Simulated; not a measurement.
# C2Nd, r2SCAN: a self-consistent calculation at fixed positions

Program: an electronic-structure code (development build), plane waves with its own PAW datasets. The cell matches entry 1528323 of the Crystallography Open Database, at 1.028 times its volume per atom.

## Input

Lengths are in Å, energies in eV and positions fractional. Keys for the starting density, mixing and convergence are left out.

```yaml
crystal:
  lattice:
    - [0.0, 3.855853, 0.0]
    - [3.855853, 0.0, 0.0]
    - [1.927926, 1.927926, -3.224987]
  atoms:
    - { symbol: C, position: [0.399, 0.399, 0.202] }
    - { symbol: C, position: [0.601, 0.601, 0.798] }
    - { symbol: Nd, position: [0.0, 0.0, 0.0] }
kpoints:
  mp_grid: { grid: [5, 5, 6], shift: [0.0, 0.0, 0.5] }
magnetization:
  spin_polarized: false
scf:
  occupations: { method: fermi_dirac }
  lower_state_search: standard
hamiltonian:
  pseudopotentials: { kind: paw }
  xc: r2scan
basis:
  ecutwfc: 500
```

## Result

- Free energy: -7846.7740 eV per cell, -2615.5913 eV per atom (its zero depends on the PAW datasets)
- Energy extrapolated to zero smearing: -7846.6144 eV per cell
- Valence electrons: 22
- k-points at the start of the run: 45
- Spin: not polarised

Electrons near each atom are the smooth valence density's integral over a sphere (radii in Å: C 1.06, Nd 1.40). The spheres may overlap, only waves up to 11 Å⁻¹ are summed, and the values aren't ionic charges.

| Atom | Electrons |
|---|---|
| C 1 | 4.19 |
| C 2 | 4.19 |
| Nd 3 | 11.46 |

Long-wave Fourier components of the smooth valence density, as its integral over the cell times exp(-iG·r), in electrons:

| h k l | d, Å | Re | Im |
|---|---|---|---|
| 0 1 0 | 3.310 | 3.12 | 0.00 |
| 0 1 1 | 3.310 | 3.13 | 0.00 |
| 1 0 0 | 3.310 | 3.12 | 0.00 |
| 1 0 1 | 3.310 | 3.13 | 0.00 |
| 0 0 1 | 3.225 | 8.36 | 0.00 |
| 1 1 1 | 2.727 | 10.1 | 0.00 |
| 1 -1 0 | 2.727 | 10.1 | 0.00 |
| 1 1 0 | 2.082 | 4.24 | 0.00 |
| 1 1 2 | 2.082 | 4.27 | 0.00 |
| 1 -1 1 | 2.082 | 4.26 | 0.00 |
| 1 -1 -1 | 2.082 | 4.26 | 0.00 |
| 0 2 1 | 1.928 | 5.08 | 0.00 |
| 2 0 1 | 1.928 | 5.08 | 0.00 |
| 0 1 2 | 1.878 | 3.25 | 0.00 |

This state isn't known to be the ground state.
